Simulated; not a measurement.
# B2Al2Se3Hf2Cu2Ga6, PBE: a self-consistent calculation at fixed positions

Program: an electronic-structure code (development build), plane waves with its own PAW datasets. The cell is a stack of two films. It was generated, and needn't be a real material.

## Input

Lengths are in Å, energies in eV and positions fractional. Keys for the starting density, mixing and convergence are left out.

```yaml
crystal:
  lattice:
    - [4.10511, 0.005951, -0.005039]
    - [0.005654, 3.861763, -0.020811]
    - [-0.02321, -0.100898, 19.023918]
  atoms:
    - { symbol: B, position: [0.053823, 0.962938, 0.09988] }
    - { symbol: B, position: [0.069381, 0.9887, 0.350317] }
    - { symbol: Al, position: [0.104982, 0.434621, 0.168998] }
    - { symbol: Al, position: [0.064241, 0.43866, 0.279437] }
    - { symbol: Se, position: [0.56364, 0.909412, 0.226183] }
    - { symbol: Se, position: [0.602426, 0.417172, 0.381002] }
    - { symbol: Se, position: [0.549163, 0.480926, 0.061016] }
    - { symbol: Hf, position: [0.57377, 0.339891, 0.705995] }
    - { symbol: Hf, position: [0.11616, 0.828273, 0.967865] }
    - { symbol: Cu, position: [0.625622, 0.338914, 0.518674] }
    - { symbol: Cu, position: [0.12494, 0.791736, 0.766366] }
    - { symbol: Ga, position: [0.617924, 0.810545, 0.572617] }
    - { symbol: Ga, position: [0.110848, 0.307302, 0.836912] }
    - { symbol: Ga, position: [0.12627, 0.335838, 0.571528] }
    - { symbol: Ga, position: [0.62135, 0.797206, 0.836192] }
    - { symbol: Ga, position: [0.102467, 0.78449, 0.642104] }
    - { symbol: Ga, position: [0.642717, 0.276978, 0.904093] }
kpoints:
  mp_grid: { grid: [5, 5, 1], shift: [0.0, 0.0, 0.0] }
magnetization:
  spin_polarized: false
scf:
  occupations: { method: fermi_dirac }
  lower_state_search: "off"
hamiltonian:
  pseudopotentials: { kind: paw }
  xc: pbe
basis:
  ecutwfc: 420
```

## Result

- Free energy: -85177.3029 eV per cell, -5010.4296 eV per atom (its zero depends on the PAW datasets)
- Energy extrapolated to zero smearing: -85177.1912 eV per cell
- Valence electrons: 228
- k-points at the start of the run: 13
- Spin: not polarised

Electrons near each atom are the smooth valence density's integral over a sphere (radii in Å: B 1.15, Al 1.40, Se 1.40, Hf 1.40, Cu 1.40, Ga 1.40). The spheres may overlap, only waves up to 11 Å⁻¹ are summed, and the values aren't ionic charges.

| Atom | Electrons |
|---|---|
| B 1 | 2.34 |
| B 2 | 2.18 |
| Al 3 | 2.26 |
| Al 4 | 2.26 |
| Se 5 | 14.86 |
| Se 6 | 14.82 |
| Se 7 | 14.83 |
| Hf 8 | 23.77 |
| Hf 9 | 23.75 |
| Cu 10 | 19.02 |
| Cu 11 | 18.96 |
| Ga 12 | 12.60 |
| Ga 13 | 12.42 |
| Ga 14 | 12.52 |
| Ga 15 | 12.44 |
| Ga 16 | 12.62 |
| Ga 17 | 12.56 |

Long-wave Fourier components of the smooth valence density, as its integral over the cell times exp(-iG·r), in electrons:

| h k l | d, Å | Re | Im |
|---|---|---|---|
| 0 0 1 | 19.023 | 1.00 | 59.6 |
| 0 0 2 | 9.511 | 1.01 | -3.02 |
| 0 0 3 | 6.341 | 2.82 | 15.0 |
| 0 0 4 | 4.756 | 14.6 | -13.0 |
| 1 0 0 | 4.105 | -29.6 | 11.4 |
| 1 0 -1 | 4.015 | 4.10 | -35.9 |
| 1 0 1 | 4.011 | 30.9 | -1.36 |
| 0 1 0 | 3.862 | -18.2 | 2.30 |
| 0 0 5 | 3.805 | 11.8 | 19.8 |
| 0 1 -1 | 3.792 | 19.6 | 30.4 |
| 0 1 1 | 3.776 | 14.8 | 20.9 |
| 1 0 -2 | 3.772 | 5.65 | -2.59 |
| 1 0 2 | 3.766 | -0.28 | 13.4 |
| 0 1 -2 | 3.591 | -19.2 | -14.7 |

This state isn't known to be the ground state.
